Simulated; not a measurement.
# Ga2B2O6, r2SCAN: a self-consistent calculation at fixed positions

Program: an electronic-structure code (development build), plane waves with its own PAW datasets. The cell is a slab in vacuum. It was generated, and needn't be a real material.

## Input

Lengths are in Å, energies in eV and positions fractional. Keys for the starting density, mixing and convergence are left out.

```yaml
crystal:
  lattice:
    - [4.540012, 0.0, 0.0]
    - [-2.307433, 4.867713, 0.0]
    - [0.0, 0.0, 20.01750486]
  atoms:
    - { symbol: Ga, position: [0.060867, 0.968241, 0.43303295] }
    - { symbol: Ga, position: [0.744317, 0.349331, 0.52735042] }
    - { symbol: B, position: [0.413304, 0.665823, 0.48094783] }
    - { symbol: B, position: [0.104795, 0.04721, 0.57537165] }
    - { symbol: O, position: [0.228546, 0.594895, 0.53658658] }
    - { symbol: O, position: [0.708628, 0.660161, 0.4800879] }
    - { symbol: O, position: [0.285003, 0.729572, 0.42462835] }
    - { symbol: O, position: [0.285055, 0.101716, 0.51632348] }
    - { symbol: O, position: [0.806838, 0.052117, 0.57489592] }
    - { symbol: O, position: [0.823771, 0.207821, 0.44356546] }
kpoints:
  mp_grid: { grid: [5, 4, 1], shift: [0.5, 0.0, 0.0] }
magnetization:
  spin_polarized: false
scf:
  occupations: { method: fermi_dirac }
  lower_state_search: "off"
hamiltonian:
  pseudopotentials: { kind: paw }
  xc: r2scan
efield:
  axis: 3
  dipole_correction: true
basis:
  ecutwfc: 500
```

## Result

- Free energy: -11303.2890 eV per cell, -1130.3289 eV per atom (its zero depends on the PAW datasets)
- Energy extrapolated to zero smearing: -11303.2514 eV per cell
- Valence electrons: 68
- k-points at the start of the run: 11
- Spin: not polarised

Electrons near each atom are the smooth valence density's integral over a sphere (radii in Å: Ga 1.40, B 1.15, O 0.95). The spheres may overlap, only waves up to 11 Å⁻¹ are summed, and the values aren't ionic charges.

| Atom | Electrons |
|---|---|
| Ga 1 | 12.28 |
| Ga 2 | 12.54 |
| B 3 | 5.55 |
| B 4 | 4.07 |
| O 5 | 5.89 |
| O 6 | 5.95 |
| O 7 | 5.84 |
| O 8 | 5.91 |
| O 9 | 5.80 |
| O 10 | 5.58 |

Long-wave Fourier components of the smooth valence density, as its integral over the cell times exp(-iG·r), in electrons:

| h k l | d, Å | Re | Im |
|---|---|---|---|
| 0 0 1 | 20.017 | -63.8 | -2.96 |
| 0 0 2 | 10.009 | 52.2 | 5.08 |
| 0 0 3 | 6.673 | -36.1 | -5.71 |
| 0 0 4 | 5.004 | 19.0 | 4.53 |
| 0 1 0 | 4.868 | 7.76 | -2.53 |
| 0 1 1 | 4.730 | -1.88 | 0.34 |
| 0 1 -1 | 4.730 | -10.7 | 5.10 |
| 0 1 2 | 4.378 | -5.65 | 1.45 |
| 0 1 -2 | 4.378 | 10.1 | -7.87 |
| 1 -1 0 | 4.127 | -3.45 | -2.20 |
| 1 0 0 | 4.102 | 10.2 | 3.72 |
| 1 -1 1 | 4.042 | 1.59 | 1.18 |
| 1 -1 -1 | 4.042 | 5.10 | 4.24 |
| 1 0 1 | 4.019 | -12.5 | -6.23 |

This state isn't known to be the ground state.
